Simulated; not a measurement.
# Lu2P2Ag2, RPBE: a self-consistent calculation at fixed positions

Program: an electronic-structure code (development build), plane waves with its own PAW datasets. The cell is a known structure type with other elements put in, then strained and with its atoms displaced. It was generated, and needn't be a real material.

## Input

Lengths are in Å, energies in eV and positions fractional. Keys for the starting density, mixing and convergence are left out.

```yaml
crystal:
  lattice:
    - [2.150526, 3.787411, 0.008891]
    - [-2.213828, 3.823959, 0.008729]
    - [0.000293, 0.018262, 7.886614]
  atoms:
    - { symbol: Lu, position: [0.951514, 0.014888, 0.996] }
    - { symbol: Lu, position: [0.020919, 0.960011, 0.510063] }
    - { symbol: P, position: [0.357677, 0.333568, 0.257574] }
    - { symbol: P, position: [0.695116, 0.628182, 0.770204] }
    - { symbol: Ag, position: [0.305353, 0.327703, 0.761252] }
    - { symbol: Ag, position: [0.66326, 0.689223, 0.251598] }
kpoints:
  mp_grid: { grid: [5, 5, 3], shift: [0.0, 0.5, 0.0] }
magnetization:
  spin_polarized: false
scf:
  occupations: { method: fermi_dirac, width: 0.119 }
  lower_state_search: "off"
hamiltonian:
  pseudopotentials: { kind: paw }
  xc: rpbe
basis:
  ecutwfc: 420
```

## Result

- Free energy: -46207.0878 eV per cell, -7701.1813 eV per atom (its zero depends on the PAW datasets)
- Energy extrapolated to zero smearing: -46206.9905 eV per cell
- Valence electrons: 98
- k-points at the start of the run: 38
- Spin: not polarised

Electrons near each atom are the smooth valence density's integral over a sphere (radii in Å: Lu 1.40, P 1.39, Ag 1.40). The spheres may overlap, only waves up to 11 Å⁻¹ are summed, and the values aren't ionic charges.

| Atom | Electrons |
|---|---|
| Lu 1 | 22.72 |
| Lu 2 | 22.67 |
| P 3 | 4.49 |
| P 4 | 4.59 |
| Ag 5 | 18.29 |
| Ag 6 | 18.22 |

Long-wave Fourier components of the smooth valence density, as its integral over the cell times exp(-iG·r), in electrons:

| h k l | d, Å | Re | Im |
|---|---|---|---|
| 0 0 1 | 7.887 | 1.47 | 1.98 |
| 0 0 2 | 3.943 | 4.05 | 1.88 |
| 0 1 0 | 3.813 | 22.3 | 3.26 |
| 1 1 0 | 3.805 | 17.3 | 5.62 |
| 1 0 0 | 3.759 | 22.2 | 2.47 |
| 0 1 1 | 3.436 | 21.0 | -7.15 |
| 1 1 1 | 3.433 | -18.1 | 2.62 |
| 0 1 -1 | 3.430 | -21.0 | -6.84 |
| 1 1 -1 | 3.421 | 16.3 | 1.64 |
| 1 0 1 | 3.396 | 19.7 | 12.0 |
| 1 0 -1 | 3.390 | -21.6 | 2.52 |
| 1 1 2 | 2.745 | 46.9 | 3.33 |
| 0 1 2 | 2.744 | 44.8 | -0.28 |
| 0 1 -2 | 2.738 | 41.3 | 4.41 |

This state isn't known to be the ground state.
